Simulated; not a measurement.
# H4S6Te2, r2SCAN: a self-consistent calculation at fixed positions

Program: an electronic-structure code (development build), plane waves with its own PAW datasets. The cell is a known structure type with other elements put in, at an estimated volume. It was generated, and needn't be a real material.

## Input

Lengths are in Å, energies in eV and positions fractional. Keys for the starting density, mixing and convergence are left out.

```yaml
crystal:
  lattice:
    - [3.119139, 5.319044, 0.0]
    - [3.119139, -5.319044, 0.0]
    - [2.927291, 0.0, -6.441226]
  atoms:
    - { symbol: H, position: [0.4844, 0.9346, 0.8692] }
    - { symbol: H, position: [0.9346, 0.4844, 0.3692] }
    - { symbol: S, position: [0.8171, 0.0569, 0.5557] }
    - { symbol: S, position: [0.0569, 0.8171, 0.0557] }
    - { symbol: H, position: [0.1506, 0.276, 0.906] }
    - { symbol: H, position: [0.276, 0.1506, 0.406] }
    - { symbol: Te, position: [0.6013, 0.7987, 0.4] }
    - { symbol: Te, position: [0.7987, 0.6013, 0.9] }
    - { symbol: S, position: [0.7449, 0.2205, 0.0309] }
    - { symbol: S, position: [0.2205, 0.7449, 0.5309] }
    - { symbol: S, position: [0.5036, 0.4138, 0.5972] }
    - { symbol: S, position: [0.4138, 0.5036, 0.0972] }
kpoints:
  mp_grid: { grid: [4, 4, 3], shift: [0.0, 0.0, 0.0] }
magnetization:
  spin_polarized: false
scf:
  occupations: { method: fermi_dirac }
  lower_state_search: "off"
hamiltonian:
  pseudopotentials: { kind: paw }
  xc: r2scan
basis:
  ecutwfc: 500
```

## Result

- Free energy: -19477.3617 eV per cell, -1623.1135 eV per atom (its zero depends on the PAW datasets)
- Energy extrapolated to zero smearing: -19477.3547 eV per cell
- Valence electrons: 72
- k-points at the start of the run: 17
- Spin: not polarised

Electrons near each atom are the smooth valence density's integral over a sphere (radii in Å: H 0.66, S 1.32, Te 1.40). The spheres may overlap, only waves up to 11 Å⁻¹ are summed, and the values aren't ionic charges.

| Atom | Electrons |
|---|---|
| H 1 | 0.38 |
| H 2 | 0.38 |
| S 3 | 5.35 |
| S 4 | 5.35 |
| H 5 | 0.38 |
| H 6 | 0.38 |
| Te 7 | 14.62 |
| Te 8 | 14.62 |
| S 9 | 5.44 |
| S 10 | 5.44 |
| S 11 | 5.38 |
| S 12 | 5.38 |

Long-wave Fourier components of the smooth valence density, as its integral over the cell times exp(-iG·r), in electrons:

| h k l | d, Å | Re | Im |
|---|---|---|---|
| 1 -1 0 | 5.319 | 7.26 | 0.00 |
| 1 0 0 | 5.010 | -7.74 | 18.8 |
| 0 1 0 | 5.010 | -7.74 | 18.8 |
| 0 1 1 | 4.919 | -8.47 | -11.3 |
| 1 0 1 | 4.919 | 8.47 | 11.3 |
| 1 -1 -1 | 4.101 | -11.8 | -19.1 |
| 1 -1 1 | 4.101 | 11.8 | -19.1 |
| 1 0 -1 | 3.399 | 13.0 | -1.53 |
| 0 1 -1 | 3.399 | -13.0 | 1.53 |
| 0 1 2 | 3.315 | -14.0 | 3.02 |
| 1 0 2 | 3.315 | -14.0 | 3.02 |
| 0 0 2 | 3.221 | 18.3 | 9.46 |
| 1 -2 0 | 3.008 | -5.72 | 8.18 |
| 2 -1 0 | 3.008 | -5.72 | -8.18 |

This state isn't known to be the ground state.
